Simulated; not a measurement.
# Ni4B2O8, RPBE: a self-consistent calculation at fixed positions

Program: an electronic-structure code (development build), plane waves with its own PAW datasets. The cell is a known structure type with other elements put in, at an estimated volume. It was generated, and needn't be a real material.

## Input

Lengths are in Å, energies in eV and positions fractional. Keys for the starting density, mixing and convergence are left out.

```yaml
crystal:
  lattice:
    - [0.0, 3.86769823, 3.86769823]
    - [3.86769823, 0.0, 3.86769823]
    - [3.86769823, 3.86769823, 0.0]
  atoms:
    - { symbol: Ni, position: [0.5, 0.5, 0.5] }
    - { symbol: Ni, position: [0.0, 0.5, 0.5] }
    - { symbol: Ni, position: [0.5, 0.5, 0.0] }
    - { symbol: Ni, position: [0.5, 0.0, 0.5] }
    - { symbol: B, position: [0.125, 0.125, 0.125] }
    - { symbol: B, position: [0.875, 0.875, 0.875] }
    - { symbol: O, position: [0.2435, 0.2435, 0.2435] }
    - { symbol: O, position: [0.2305, 0.7565, 0.7565] }
    - { symbol: O, position: [0.2435, 0.2435, 0.7695] }
    - { symbol: O, position: [0.7565, 0.2305, 0.7565] }
    - { symbol: O, position: [0.7695, 0.2435, 0.2435] }
    - { symbol: O, position: [0.7565, 0.7565, 0.7565] }
    - { symbol: O, position: [0.2435, 0.7695, 0.2435] }
    - { symbol: O, position: [0.7565, 0.7565, 0.2305] }
kpoints:
  mp_grid: { grid: [4, 4, 4], shift: [0.0, 0.0, 0.0] }
magnetization:
  spin_polarized: false
scf:
  occupations: { method: fermi_dirac }
  lower_state_search: "off"
hamiltonian:
  pseudopotentials: { kind: paw }
  xc: rpbe
basis:
  ecutwfc: 420
```

## Result

- Free energy: -28240.4644 eV per cell, -2017.1760 eV per atom (its zero depends on the PAW datasets)
- Energy extrapolated to zero smearing: -28240.2079 eV per cell
- Valence electrons: 126
- k-points at the start of the run: 8
- Spin: not polarised

Electrons near each atom are the smooth valence density's integral over a sphere (radii in Å: Ni 1.38, B 1.15, O 0.95). The spheres may overlap, only waves up to 11 Å⁻¹ are summed, and the values aren't ionic charges.

| Atom | Electrons |
|---|---|
| Ni 1 | 18.32 |
| Ni 2 | 18.32 |
| Ni 3 | 18.32 |
| Ni 4 | 18.32 |
| B 5 | 3.76 |
| B 6 | 3.76 |
| O 7 | 5.75 |
| O 8 | 5.75 |
| O 9 | 5.75 |
| O 10 | 5.75 |
| O 11 | 5.75 |
| O 12 | 5.75 |
| O 13 | 5.75 |
| O 14 | 5.75 |

Long-wave Fourier components of the smooth valence density, as its integral over the cell times exp(-iG·r), in electrons:

| h k l | d, Å | Re | Im |
|---|---|---|---|
| 0 0 1 | 4.466 | -25.8 | 0.00 |
| 0 1 0 | 4.466 | -25.8 | 0.00 |
| 1 0 0 | 4.466 | -25.8 | 0.00 |
| 1 1 1 | 4.466 | 25.8 | 0.00 |
| 0 1 -1 | 2.735 | 2.07 | 0.00 |
| 1 0 -1 | 2.735 | 2.07 | 0.00 |
| 1 1 2 | 2.735 | -2.07 | 0.00 |
| 1 2 1 | 2.735 | -2.07 | 0.00 |
| 1 -1 0 | 2.735 | 2.07 | 0.00 |
| 2 1 1 | 2.735 | -2.07 | 0.00 |
| 0 1 2 | 2.332 | -25.0 | 0.00 |
| 0 2 1 | 2.332 | -25.0 | 0.00 |
| 1 0 2 | 2.332 | -25.0 | 0.00 |
| 1 1 -1 | 2.332 | 25.0 | 0.00 |

This state isn't known to be the ground state.
